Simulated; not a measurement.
# Fe3Sn, a composed functional: a self-consistent calculation at fixed positions

Program: an electronic-structure code (development build), plane waves with its own PAW datasets. The cell matches entry 1523367 of the Crystallography Open Database, at 1.005 times its volume per atom.

## Input

Lengths are in Å, energies in eV and positions fractional. Keys for the starting density, mixing and convergence are left out.

```yaml
crystal:
  lattice:
    - [3.87996295, 0.0, 0.0]
    - [0.0, 3.87996295, 0.0]
    - [0.0, 0.0, 3.87996295]
  atoms:
    - { symbol: Fe, position: [0.0, 0.5, 0.5], spin: 4.0 }
    - { symbol: Fe, position: [0.5, 0.0, 0.5], spin: 4.0 }
    - { symbol: Fe, position: [0.5, 0.5, 0.0], spin: 4.0 }
    - { symbol: Sn, position: [0.0, 0.0, 0.0] }
kpoints:
  mp_grid: { grid: [3, 3, 3], shift: [0, 0, 0] }
magnetization:
  spin_polarized: true
scf:
  occupations: { method: fermi_dirac }
hamiltonian:
  pseudopotentials: { kind: paw }
  xc:
    exchange: pbe
    correlation: pbe
    exx: { coeff: 0.381, omega: 0.207 }
basis:
  ecutwfc: 420
```

## Result

The hybrid ran on the mesh above. Its free energy and density were then corrected to a 5×5×5 mesh, by adding the change that a PBE run showed between the two meshes.

- Free energy: -19466.6687 eV per cell, -4866.6672 eV per atom (its zero depends on the PAW datasets)
- Valence electrons: 62
- Spin: collinear
- Total spin moment of the cell: about 7.5 μB

Electrons near each atom are the smooth valence density's integral over a sphere (radii in Å: Fe 1.40, Sn 1.40). The spheres may overlap, only waves up to 11 Å⁻¹ are summed, and the values aren't ionic charges. The spin moments are the program's own, from other spheres that don't overlap.

| Atom | Electrons | Spin moment, μB |
|---|---|---|
| Fe 1 | 15.54 | 3.09 |
| Fe 2 | 15.57 | 3.02 |
| Fe 3 | 15.57 | 3.00 |
| Sn 4 | 12.57 | -0.23 |

Long-wave Fourier components of the smooth valence density, as the integral over the cell of the density times exp(-iG·r), in electrons:

| h k l | d, Å | Re | Im |
|---|---|---|---|
| 0 0 1 | 3.880 | -3.09 | 0.00 |
| 0 1 0 | 3.880 | -3.09 | 0.00 |
| 1 0 0 | 3.880 | -3.12 | 0.00 |
| 0 1 1 | 2.744 | -3.28 | 0.00 |
| 0 1 -1 | 2.744 | -3.30 | 0.00 |
| 1 0 1 | 2.744 | -3.26 | 0.00 |
| 1 0 -1 | 2.744 | -3.26 | 0.00 |
| 1 1 0 | 2.744 | -3.25 | 0.00 |
| 1 -1 0 | 2.744 | -3.25 | 0.00 |
| 1 1 1 | 2.240 | 33.9 | 0.00 |
| 1 1 -1 | 2.240 | 33.9 | 0.00 |
| 1 -1 1 | 2.240 | 33.9 | 0.00 |
| 1 -1 -1 | 2.240 | 33.9 | 0.00 |
| 0 0 2 | 1.940 | 29.4 | 0.00 |

This state isn't known to be the ground state. The atoms' spin moments are those before the correction to the finer mesh.
